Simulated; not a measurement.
# Zr2Ti2AsW, PBE: a self-consistent calculation at fixed positions

Program: an electronic-structure code (development build), plane waves with its own PAW datasets. The cell is a crystal's, with a point defect. It was generated, and needn't be a real material.

## Input

Lengths are in Å, energies in eV and positions fractional. Keys for the starting density, mixing and convergence are left out.

```yaml
crystal:
  lattice:
    - [0.023632, 3.765616, -0.002163]
    - [3.67804, 0.023632, -0.005579]
    - [1.861722, 1.898844, -7.275082]
  atoms:
    - { symbol: Zr, position: [0.283285, 0.345042, 0.37821] }
    - { symbol: Zr, position: [0.683032, 0.718396, 0.641655] }
    - { symbol: Ti, position: [0.517242, 0.973445, 0.000716] }
    - { symbol: Ti, position: [0.016762, 0.477802, 0.994486] }
    - { symbol: As, position: [0.082714, 0.172971, 0.746928] }
    - { symbol: W, position: [0.817889, 0.903402, 0.287616] }
kpoints:
  mp_grid: { grid: [5, 5, 3], shift: [0.5, 0.0, 0.5] }
magnetization:
  spin_polarized: false
scf:
  occupations: { method: fermi_dirac }
  lower_state_search: "off"
hamiltonian:
  pseudopotentials: { kind: paw }
  xc: pbe
basis:
  ecutwfc: 420
```

## Result

- Free energy: -28608.6377 eV per cell, -4768.1063 eV per atom (its zero depends on the PAW datasets)
- Energy extrapolated to zero smearing: -28608.5363 eV per cell
- Valence electrons: 77
- k-points at the start of the run: 38
- Spin: not polarised

Electrons near each atom are the smooth valence density's integral over a sphere (radii in Å: Zr 1.40, Ti 1.40, As 1.40, W 1.40). The spheres may overlap, only waves up to 11 Å⁻¹ are summed, and the values aren't ionic charges.

| Atom | Electrons |
|---|---|
| Zr 1 | 10.41 |
| Zr 2 | 10.33 |
| Ti 3 | 11.25 |
| Ti 4 | 11.30 |
| As 5 | 14.70 |
| W 6 | 12.77 |

Long-wave Fourier components of the smooth valence density, as its integral over the cell times exp(-iG·r), in electrons:

| h k l | d, Å | Re | Im |
|---|---|---|---|
| 0 0 1 | 7.271 | 4.43 | 2.90 |
| 1 0 1 | 3.646 | 5.32 | 4.47 |
| 1 0 0 | 3.644 | 9.00 | 2.15 |
| 0 0 2 | 3.636 | -3.54 | 4.39 |
| 0 1 1 | 3.568 | 7.16 | -1.41 |
| 0 1 0 | 3.563 | 6.92 | -3.58 |
| 1 0 2 | 2.975 | -3.13 | 0.47 |
| 1 0 -1 | 2.972 | -1.75 | -5.68 |
| 0 1 2 | 2.934 | -1.55 | 3.73 |
| 0 1 -1 | 2.926 | -3.55 | -0.71 |
| 1 1 1 | 2.648 | 12.4 | -2.89 |
| 1 -1 0 | 2.615 | 9.93 | 14.4 |
| 1 1 2 | 2.490 | -19.3 | 3.57 |
| 1 1 0 | 2.486 | -20.6 | -3.12 |

This state isn't known to be the ground state.
